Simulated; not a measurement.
# TeCu2Na2O6, PBE: a self-consistent calculation at fixed positions

Program: an electronic-structure code (development build), plane waves with its own PAW datasets. The cell matches entry 4309206 of the Crystallography Open Database, at 1.031 times its volume per atom.

## Input

Lengths are in Å, energies in eV and positions fractional. Keys for the starting density, mixing and convergence are left out.

```yaml
crystal:
  lattice:
    - [2.882502, 4.38248, 0.0]
    - [2.882502, -4.38248, 0.0]
    - [2.415322, 0.0, -5.491843]
  atoms:
    - { symbol: Te, position: [0.0, 0.0, 0.0] }
    - { symbol: Cu, position: [0.66475, 0.33525, 0.0] }
    - { symbol: Cu, position: [0.33525, 0.66475, 0.0] }
    - { symbol: Na, position: [0.18392, 0.81608, 0.5] }
    - { symbol: Na, position: [0.81608, 0.18392, 0.5] }
    - { symbol: O, position: [0.3568, 0.0304, 0.7879] }
    - { symbol: O, position: [0.9696, 0.6432, 0.2121] }
    - { symbol: O, position: [0.6432, 0.9696, 0.2121] }
    - { symbol: O, position: [0.0304, 0.3568, 0.7879] }
    - { symbol: O, position: [0.7574, 0.7574, 0.836] }
    - { symbol: O, position: [0.2426, 0.2426, 0.164] }
kpoints:
  mp_grid: { grid: [4, 4, 4], shift: [0.5, 0.5, 0.5] }
magnetization:
  spin_polarized: false
scf:
  occupations: { method: fermi_dirac }
  lower_state_search: "off"
hamiltonian:
  pseudopotentials: { kind: paw }
  xc: pbe
basis:
  ecutwfc: 420
```

## Result

- Free energy: -26604.6116 eV per cell, -2418.6011 eV per atom (its zero depends on the PAW datasets)
- Energy extrapolated to zero smearing: -26604.5255 eV per cell
- Valence electrons: 108
- k-points at the start of the run: 20
- Spin: not polarised

Electrons near each atom are the smooth valence density's integral over a sphere (radii in Å: Te 1.40, Cu 1.40, Na 1.40, O 0.95). The spheres may overlap, only waves up to 11 Å⁻¹ are summed, and the values aren't ionic charges.

| Atom | Electrons |
|---|---|
| Te 1 | 15.13 |
| Cu 2 | 18.82 |
| Cu 3 | 18.82 |
| Na 4 | 8.40 |
| Na 5 | 8.40 |
| O 6 | 5.70 |
| O 7 | 5.70 |
| O 8 | 5.70 |
| O 9 | 5.70 |
| O 10 | 5.69 |
| O 11 | 5.69 |

Long-wave Fourier components of the smooth valence density, as its integral over the cell times exp(-iG·r), in electrons:

| h k l | d, Å | Re | Im |
|---|---|---|---|
| 0 0 1 | 5.492 | 42.5 | 0.00 |
| 0 1 0 | 4.521 | 5.48 | 0.00 |
| 1 0 0 | 4.521 | 5.48 | 0.00 |
| 1 -1 0 | 4.383 | -13.5 | 0.00 |
| 0 1 1 | 4.292 | -9.00 | 0.00 |
| 1 0 1 | 4.292 | -9.00 | 0.00 |
| 1 -1 1 | 3.425 | 7.73 | 0.00 |
| 1 -1 -1 | 3.425 | 7.73 | 0.00 |
| 0 1 -1 | 3.017 | -10.9 | 0.00 |
| 1 0 -1 | 3.017 | -10.9 | 0.00 |
| 1 1 1 | 2.872 | 26.7 | 0.00 |
| 1 0 2 | 2.817 | -7.13 | 0.00 |
| 0 1 2 | 2.817 | -7.13 | 0.00 |
| 0 0 2 | 2.746 | 30.1 | 0.00 |

This state isn't known to be the ground state.
